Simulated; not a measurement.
# Zr2Au4, PBE: a self-consistent calculation at fixed positions

Program: an electronic-structure code (development build), plane waves with its own PAW datasets. The cell is a known structure type with other elements put in, at an estimated volume. It was generated, and needn't be a real material.

## Input

Lengths are in Å, energies in eV and positions fractional. Keys for the starting density, mixing and convergence are left out.

```yaml
crystal:
  lattice:
    - [0.0, 3.920546, 3.920546]
    - [3.920546, 0.0, 3.920546]
    - [3.920546, 3.920546, 0.0]
  atoms:
    - { symbol: Zr, position: [0.0, 0.0, 0.0] }
    - { symbol: Zr, position: [0.25, 0.25, 0.25] }
    - { symbol: Au, position: [0.625, 0.625, 0.625] }
    - { symbol: Au, position: [0.125, 0.625, 0.625] }
    - { symbol: Au, position: [0.625, 0.625, 0.125] }
    - { symbol: Au, position: [0.625, 0.125, 0.625] }
kpoints:
  mp_grid: { grid: [4, 4, 4], shift: [0.0, 0.0, 0.0] }
magnetization:
  spin_polarized: false
scf:
  occupations: { method: fermi_dirac }
  lower_state_search: "off"
hamiltonian:
  pseudopotentials: { kind: paw }
  xc: pbe
basis:
  ecutwfc: 420
```

## Result

- Free energy: -60966.0251 eV per cell, -10161.0042 eV per atom (its zero depends on the PAW datasets)
- Energy extrapolated to zero smearing: -60965.8472 eV per cell
- Valence electrons: 100
- k-points at the start of the run: 8
- Spin: not polarised

Electrons near each atom are the smooth valence density's integral over a sphere (radii in Å: Zr 1.40, Au 1.40). The spheres may overlap, only waves up to 11 Å⁻¹ are summed, and the values aren't ionic charges.

| Atom | Electrons |
|---|---|
| Zr 1 | 9.78 |
| Zr 2 | 9.78 |
| Au 3 | 17.94 |
| Au 4 | 17.94 |
| Au 5 | 17.94 |
| Au 6 | 17.94 |

Long-wave Fourier components of the smooth valence density, as its integral over the cell times exp(-iG·r), in electrons:

| h k l | d, Å | Re | Im |
|---|---|---|---|
| 0 1 0 | 4.527 | -13.1 | 13.1 |
| 1 0 0 | 4.527 | -13.1 | 13.1 |
| 0 0 1 | 4.527 | -13.1 | 13.1 |
| 1 1 1 | 4.527 | -13.1 | -13.1 |
| 1 -1 0 | 2.772 | 10.5 | 0.00 |
| 0 1 -1 | 2.772 | 10.5 | 0.00 |
| 1 0 -1 | 2.772 | 10.5 | 0.00 |
| 1 2 1 | 2.772 | 10.5 | 0.00 |
| 2 1 1 | 2.772 | 10.5 | 0.00 |
| 1 1 2 | 2.772 | 10.5 | 0.00 |
| 0 2 1 | 2.364 | 17.0 | 17.0 |
| 2 0 1 | 2.364 | 17.0 | 17.0 |
| 1 1 -1 | 2.364 | 17.0 | -17.0 |
| 1 2 0 | 2.364 | 17.0 | 17.0 |

This state isn't known to be the ground state.
